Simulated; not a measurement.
# ScCl4, a composed functional: a self-consistent calculation at fixed positions

Program: an electronic-structure code (development build), plane waves with its own PAW datasets. The system is an isolated atom, molecule or cluster in a periodic box.

## Input

Lengths are in Å, energies in eV and positions fractional. Keys for the starting density, mixing and convergence are left out.

```yaml
crystal:
  lattice:
    - [15.183883, 0.0, 0.0]
    - [0.0, 14.96168, 0.0]
    - [0.0, 0.0, 15.476898]
  atoms:
    - { symbol: Sc, position: [0.535576351, 0.523793161, 0.507664393] }
    - { symbol: Cl, position: [0.379430708, 0.487449063, 0.544567961] }
    - { symbol: Cl, position: [0.620569292, 0.385065809, 0.489325283] }
    - { symbol: Cl, position: [0.60167714, 0.614934191, 0.627752835] }
    - { symbol: Cl, position: [0.537164084, 0.614030934, 0.372247165] }
kpoints:
  mp_grid: { grid: [1, 1, 1], shift: [0.0, 0.0, 0.0] }
magnetization:
  spin_polarized: false
scf:
  occupations: { method: gaussian, width: 0.1829 }
  lower_state_search: "off"
hamiltonian:
  pseudopotentials: { kind: paw }
  xc: { exchange: { rpbe: 0.34, b88: 0.66 }, correlation: lda }
basis:
  ecutwfc: 420
```

## Result

- Free energy: -6576.8240 eV per cell, -1315.3648 eV per atom (its zero depends on the PAW datasets)
- Energy extrapolated to zero smearing: -6576.7270 eV per cell
- Valence electrons: 39
- k-points at the start of the run: 1
- Spin: not polarised

Electrons near each atom are the smooth valence density's integral over a sphere (radii in Å: Sc 1.40, Cl 1.28). The spheres may overlap, only waves up to 11 Å⁻¹ are summed, and the values aren't ionic charges.

| Atom | Electrons |
|---|---|
| Sc 1 | 9.36 |
| Cl 2 | 6.09 |
| Cl 3 | 6.11 |
| Cl 4 | 6.09 |
| Cl 5 | 6.10 |

Long-wave Fourier components of the smooth valence density, as its integral over the cell times exp(-iG·r), in electrons:

| h k l | d, Å | Re | Im |
|---|---|---|---|
| 0 0 1 | 15.477 | -33.4 | 1.94 |
| 1 0 0 | 15.184 | -32.3 | 7.99 |
| 0 1 0 | 14.962 | -32.6 | 5.52 |
| 1 0 1 | 10.839 | 27.3 | -6.91 |
| 1 0 -1 | 10.839 | 27.9 | -5.58 |
| 0 1 1 | 10.757 | 28.1 | -4.66 |
| 0 1 -1 | 10.757 | 28.6 | -0.72 |
| 1 1 0 | 10.657 | 25.8 | -10.9 |
| 1 -1 0 | 10.657 | 28.4 | 0.47 |
| 1 1 1 | 8.777 | -23.7 | 6.68 |
| 1 1 -1 | 8.777 | -22.9 | 7.78 |
| 1 -1 1 | 8.777 | -23.4 | 3.13 |
| 1 -1 -1 | 8.777 | -23.9 | -1.57 |
| 0 0 2 | 7.738 | 20.7 | -3.44 |

This state isn't known to be the ground state.
